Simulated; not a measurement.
# Ba4Te4Se4Ge2, PBE: a self-consistent calculation at fixed positions

Program: an electronic-structure code (development build), plane waves with its own PAW datasets. The cell is a slab in vacuum. It was generated, and needn't be a real material.

## Input

Lengths are in Å, energies in eV and positions fractional. Keys for the starting density, mixing and convergence are left out.

```yaml
crystal:
  lattice:
    - [7.451846, 0.0, 0.0]
    - [0.630697, 10.063767, 0.0]
    - [0.0, 0.0, 22.2919779]
  atoms:
    - { symbol: Ba, position: [0.238936, 0.109816, 0.40030712] }
    - { symbol: Ba, position: [0.741845, 0.189445, 0.60610536] }
    - { symbol: Te, position: [0.266884, 0.473623, 0.41939693] }
    - { symbol: Te, position: [0.742832, 0.828193, 0.591746] }
    - { symbol: Se, position: [0.466805, 0.463959, 0.58258205] }
    - { symbol: Se, position: [0.976995, 0.825681, 0.42726876] }
    - { symbol: Se, position: [0.506419, 0.832125, 0.42563892] }
    - { symbol: Se, position: [0.993777, 0.470119, 0.58460343] }
    - { symbol: Ge, position: [0.261065, 0.742266, 0.37341156] }
    - { symbol: Ge, position: [0.744405, 0.555105, 0.62658844] }
    - { symbol: Ba, position: [0.211736, 0.745762, 0.54644014] }
    - { symbol: Ba, position: [0.74752, 0.554649, 0.45260219] }
    - { symbol: Te, position: [0.246141, 0.093948, 0.56934676] }
    - { symbol: Te, position: [0.773737, 0.204386, 0.44588136] }
kpoints:
  mp_grid: { grid: [3, 2, 1], shift: [0.5, 0.5, 0.0] }
magnetization:
  spin_polarized: false
scf:
  occupations: { method: fermi_dirac }
hamiltonian:
  pseudopotentials: { kind: paw }
  xc: pbe
basis:
  ecutwfc: 420
efield:
  axis: 3
  dipole_correction: true
  amplitude: -0.11
```

## Result

- Free energy: -82195.6160 eV per cell, -5871.1154 eV per atom (its zero depends on the PAW datasets)
- Energy extrapolated to zero smearing: -82195.4060 eV per cell
- Valence electrons: 196
- k-points at the start of the run: 3
- Spin: not polarised

Electrons near each atom are the smooth valence density's integral over a sphere (radii in Å: Ba 1.40, Te 1.40, Se 1.40, Ge 1.40). The spheres may overlap, only waves up to 11 Å⁻¹ are summed, and the values aren't ionic charges.

| Atom | Electrons |
|---|---|
| Ba 1 | 7.28 |
| Ba 2 | 7.29 |
| Te 3 | 14.01 |
| Te 4 | 14.01 |
| Se 5 | 14.88 |
| Se 6 | 14.92 |
| Se 7 | 14.97 |
| Se 8 | 15.07 |
| Ge 9 | 12.73 |
| Ge 10 | 12.91 |
| Ba 11 | 7.31 |
| Ba 12 | 7.31 |
| Te 13 | 14.00 |
| Te 14 | 14.02 |

Long-wave Fourier components of the smooth valence density, as its integral over the cell times exp(-iG·r), in electrons:

| h k l | d, Å | Re | Im |
|---|---|---|---|
| 0 0 1 | 22.292 | -166 | 4.45 |
| 0 0 2 | 11.146 | 90.0 | -5.42 |
| 0 1 0 | 10.064 | -18.2 | 24.7 |
| 0 1 1 | 9.172 | 25.6 | -33.8 |
| 0 1 -1 | 9.172 | 1.97 | -4.51 |
| 0 1 2 | 7.470 | -21.2 | 27.6 |
| 0 1 -2 | 7.470 | 14.9 | -16.4 |
| 1 0 0 | 7.437 | 1.06 | 0.39 |
| 0 0 3 | 7.431 | -1.02 | 1.51 |
| 1 0 1 | 7.055 | -25.8 | 0.40 |
| 1 0 -1 | 7.055 | 22.9 | -0.85 |
| 1 0 2 | 6.186 | 33.9 | -0.91 |
| 1 0 -2 | 6.186 | -29.3 | 0.95 |
| 1 1 0 | 6.168 | 4.80 | -5.59 |

This state isn't known to be the ground state.
